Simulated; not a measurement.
# Ag4I4, RPBE: a self-consistent calculation at fixed positions

Program: an electronic-structure code (development build), plane waves with its own PAW datasets. The cell is strained, with displaced atoms. It was generated, and needn't be a real material.

## Input

Lengths are in Å, energies in eV and positions fractional. Keys for the starting density, mixing and convergence are left out.

```yaml
crystal:
  lattice:
    - [4.63011, -0.04359, 0.042798]
    - [-2.352805, 4.052991, 0.023716]
    - [0.139891, 0.170279, 15.14369]
  atoms:
    - { symbol: Ag, position: [0.021192, 0.010274, 0.237025] }
    - { symbol: Ag, position: [0.963394, 0.027998, 0.756197] }
    - { symbol: Ag, position: [0.336753, 0.731928, 0.988017] }
    - { symbol: Ag, position: [0.683569, 0.325272, 0.5071] }
    - { symbol: I, position: [0.354182, 0.674377, 0.812156] }
    - { symbol: I, position: [0.655284, 0.342387, 0.311536] }
    - { symbol: I, position: [0.99144, 0.973968, 0.443832] }
    - { symbol: I, position: [0.974281, 0.99555, 0.942193] }
kpoints:
  mp_grid: { grid: [5, 5, 2], shift: [0.5, 0.5, 0.5] }
magnetization:
  spin_polarized: false
scf:
  occupations: { method: cold, width: 0.2774 }
  lower_state_search: "off"
hamiltonian:
  pseudopotentials: { kind: paw }
  xc: rpbe
basis:
  ecutwfc: 420
```

## Result

- Free energy: -60479.9904 eV per cell, -7559.9988 eV per atom (its zero depends on the PAW datasets)
- Energy extrapolated to zero smearing: -60479.9904 eV per cell
- Valence electrons: 144
- k-points at the start of the run: 25
- Spin: not polarised

Electrons near each atom are the smooth valence density's integral over a sphere (radii in Å: Ag 1.40, I 1.40). The spheres may overlap, only waves up to 11 Å⁻¹ are summed, and the values aren't ionic charges.

| Atom | Electrons |
|---|---|
| Ag 1 | 17.90 |
| Ag 2 | 18.06 |
| Ag 3 | 18.11 |
| Ag 4 | 17.95 |
| I 5 | 15.26 |
| I 6 | 15.14 |
| I 7 | 15.15 |
| I 8 | 15.24 |

Long-wave Fourier components of the smooth valence density, as its integral over the cell times exp(-iG·r), in electrons:

| h k l | d, Å | Re | Im |
|---|---|---|---|
| 0 0 1 | 15.139 | 2.19 | 2.40 |
| 0 0 2 | 7.569 | 1.30 | 41.6 |
| 0 0 3 | 5.046 | -6.56 | 5.82 |
| 1 -1 0 | 4.048 | 22.1 | 2.46 |
| 0 1 0 | 4.030 | 33.3 | 1.02 |
| 1 0 0 | 3.981 | 25.5 | 5.41 |
| 0 1 1 | 3.916 | -10.6 | 34.6 |
| 1 -1 1 | 3.915 | -29.7 | 29.0 |
| 1 -1 -1 | 3.905 | 27.9 | 34.5 |
| 1 0 1 | 3.877 | 12.6 | -33.7 |
| 0 1 -1 | 3.873 | 25.1 | 33.2 |
| 1 0 -1 | 3.825 | -13.1 | -30.5 |
| 0 0 4 | 3.785 | 60.3 | 3.85 |
| 0 1 2 | 3.591 | -15.1 | 12.1 |

This state isn't known to be the ground state.
